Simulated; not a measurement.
# Co4Si2O8, PBE +U: a self-consistent calculation at fixed positions

Program: an electronic-structure code (development build), plane waves with its own PAW datasets. The cell is a known structure type with other elements put in, at an estimated volume. It was generated, and needn't be a real material.

## Input

Lengths are in Å, energies in eV and positions fractional. Keys for the starting density, mixing and convergence are left out.

```yaml
crystal:
  lattice:
    - [-2.85009685, 0.0, 4.79209203]
    - [2.85009685, 0.0, 4.79209203]
    - [2.85009685, 5.5822496, 0.0]
  atoms:
    - { symbol: Co, position: [0.48166, 0.48166, 0.25], spin: 3.0 }
    - { symbol: Co, position: [0.76834, 0.76834, 0.25], spin: -3.0 }
    - { symbol: Co, position: [0.51834, 0.51834, 0.75], spin: 3.0 }
    - { symbol: Co, position: [0.23166, 0.23166, 0.75], spin: -3.0 }
    - { symbol: Si, position: [0.125, 0.125, 0.25] }
    - { symbol: Si, position: [0.875, 0.875, 0.75] }
    - { symbol: O, position: [0.32268, 0.13702, 0.09838] }
    - { symbol: O, position: [0.13702, 0.32268, 0.40162] }
    - { symbol: O, position: [0.2646, 0.7757, 0.40162] }
    - { symbol: O, position: [0.7757, 0.2646, 0.09838] }
    - { symbol: O, position: [0.67732, 0.86298, 0.90162] }
    - { symbol: O, position: [0.86298, 0.67732, 0.59838] }
    - { symbol: O, position: [0.7354, 0.2243, 0.59838] }
    - { symbol: O, position: [0.2243, 0.7354, 0.90162] }
kpoints:
  mp_grid: { grid: [4, 4, 3], shift: [0.5, 0.5, 0.5] }
magnetization:
  spin_polarized: true
scf:
  occupations: { method: fermi_dirac }
hamiltonian:
  pseudopotentials: { kind: paw }
  xc: pbe
  hubbard:
    projectors: all-electron-ortho-atomic
    sites: [{ species: Co, l: d, u_eff: 5.35 }]
basis:
  ecutwfc: 420
```

## Result

- Free energy: -26311.6943 eV per cell, -1879.4067 eV per atom (its zero depends on the PAW datasets)
- Energy extrapolated to zero smearing: -26311.6943 eV per cell
- Valence electrons: 124
- k-points at the start of the run: 16
- Spin: collinear
- Total spin moment of the cell: about 0.0 μB

Electrons near each atom are the smooth valence density's integral over a sphere (radii in Å: Co 1.39, Si 1.40, O 0.95). The spheres may overlap, only waves up to 11 Å⁻¹ are summed, and the values aren't ionic charges. The spin moments are the program's own, from other spheres that don't overlap.

| Atom | Electrons | Spin moment, μB |
|---|---|---|
| Co 1 | 16.28 | 2.56 |
| Co 2 | 16.28 | -2.56 |
| Co 3 | 16.28 | 2.56 |
| Co 4 | 16.28 | -2.56 |
| Si 5 | 7.33 | 0.00 |
| Si 6 | 7.33 | 0.00 |
| O 7 | 5.86 | -0.05 |
| O 8 | 5.86 | -0.05 |
| O 9 | 5.86 | 0.05 |
| O 10 | 5.86 | 0.05 |
| O 11 | 5.86 | -0.05 |
| O 12 | 5.86 | -0.05 |
| O 13 | 5.86 | 0.05 |
| O 14 | 5.86 | 0.05 |

Long-wave Fourier components of the smooth valence density, as the integral over the cell of the density times exp(-iG·r), in electrons:

| h k l | d, Å | Re | Im |
|---|---|---|---|
| 0 1 0 | 4.486 | -19.4 | 0.00 |
| 0 1 1 | 4.486 | 19.4 | 0.00 |
| 1 0 0 | 4.486 | -19.4 | 0.00 |
| 1 0 -1 | 4.486 | -19.4 | 0.00 |
| 1 1 1 | 3.636 | 3.50 | 0.00 |
| 1 1 -1 | 3.636 | -3.50 | 0.00 |
| 0 1 2 | 2.963 | 5.50 | 0.00 |
| 0 1 -1 | 2.963 | -5.50 | 0.00 |
| 1 0 1 | 2.963 | 5.50 | 0.00 |
| 1 0 -2 | 2.963 | 5.50 | 0.00 |
| 0 0 2 | 2.791 | -38.0 | 0.00 |
| 1 2 0 | 2.704 | -35.6 | 0.00 |
| 1 2 1 | 2.704 | -35.6 | 0.00 |
| 2 1 0 | 2.704 | -35.6 | 0.00 |

This state isn't known to be the ground state.
